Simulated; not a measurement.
# I6Cs2Pt, PBE0: a self-consistent calculation at fixed positions

Program: an electronic-structure code (development build), plane waves with its own PAW datasets. The cell is strained, with displaced atoms. It was generated, and needn't be a real material.

## Input

Lengths are in Å, energies in eV and positions fractional. Keys for the starting density, mixing and convergence are left out.

```yaml
crystal:
  lattice:
    - [-0.08904, 5.834195, 5.527539]
    - [5.668711, -0.098522, 5.53702]
    - [5.442465, 5.617431, 0.127725]
  atoms:
    - { symbol: I, position: [0.231714, 0.254662, 0.751649] }
    - { symbol: I, position: [0.776912, 0.730325, 0.253735] }
    - { symbol: I, position: [0.760049, 0.278095, 0.221606] }
    - { symbol: I, position: [0.201162, 0.762663, 0.774219] }
    - { symbol: I, position: [0.246873, 0.748993, 0.214798] }
    - { symbol: I, position: [0.737301, 0.257171, 0.773338] }
    - { symbol: Cs, position: [0.256753, 0.229372, 0.246141] }
    - { symbol: Cs, position: [0.739233, 0.771419, 0.75794] }
    - { symbol: Pt, position: [0.99849, 0.029154, 0.994751] }
kpoints:
  mp_grid: { grid: [2, 2, 2], shift: [0, 0, 0] }
magnetization:
  spin_polarized: false
scf:
  occupations: { method: fermi_dirac }
hamiltonian:
  pseudopotentials: { kind: paw }
  xc: pbe0
basis:
  ecutwfc: 420
```

## Result

The hybrid ran on the mesh above. Its free energy and density were then corrected to a 3×3×3 mesh, by adding the change that a PBE run showed between the two meshes.

- Free energy: -68979.0576 eV per cell, -7664.3397 eV per atom (its zero depends on the PAW datasets)
- Valence electrons: 138
- k-points at the start of the run: 8
- Spin: not polarised

Electrons near each atom are the smooth valence density's integral over a sphere (radii in Å: I 1.40, Cs 1.40, Pt 1.40). The spheres may overlap, only waves up to 11 Å⁻¹ are summed, and the values aren't ionic charges.

| Atom | Electrons |
|---|---|
| I 1 | 15.18 |
| I 2 | 15.09 |
| I 3 | 15.11 |
| I 4 | 15.10 |
| I 5 | 15.08 |
| I 6 | 15.08 |
| Cs 7 | 6.69 |
| Cs 8 | 6.69 |
| Pt 9 | 16.91 |

Long-wave Fourier components of the smooth valence density, as the integral over the cell of the density times exp(-iG·r), in electrons:

| h k l | d, Å | Re | Im |
|---|---|---|---|
| 0 1 0 | 6.602 | 13.1 | -2.74 |
| 1 0 0 | 6.582 | 24.1 | 0.70 |
| 1 1 1 | 6.459 | 19.7 | -1.78 |
| 0 0 1 | 6.261 | 26.4 | 0.77 |
| 1 0 1 | 5.767 | 31.4 | 0.80 |
| 0 1 1 | 5.592 | 31.0 | 2.53 |
| 1 1 0 | 5.466 | 30.2 | -2.66 |
| 1 -1 0 | 4.132 | -2.34 | -7.04 |
| 2 1 1 | 4.012 | -2.58 | -0.88 |
| 1 2 1 | 3.960 | -3.75 | -1.40 |
| 0 1 -1 | 3.924 | -3.27 | -6.32 |
| 1 1 2 | 3.907 | -0.98 | -4.79 |
| 1 0 -1 | 3.860 | -1.42 | -2.02 |
| 2 0 1 | 3.518 | 21.0 | 0.98 |

This state isn't known to be the ground state.
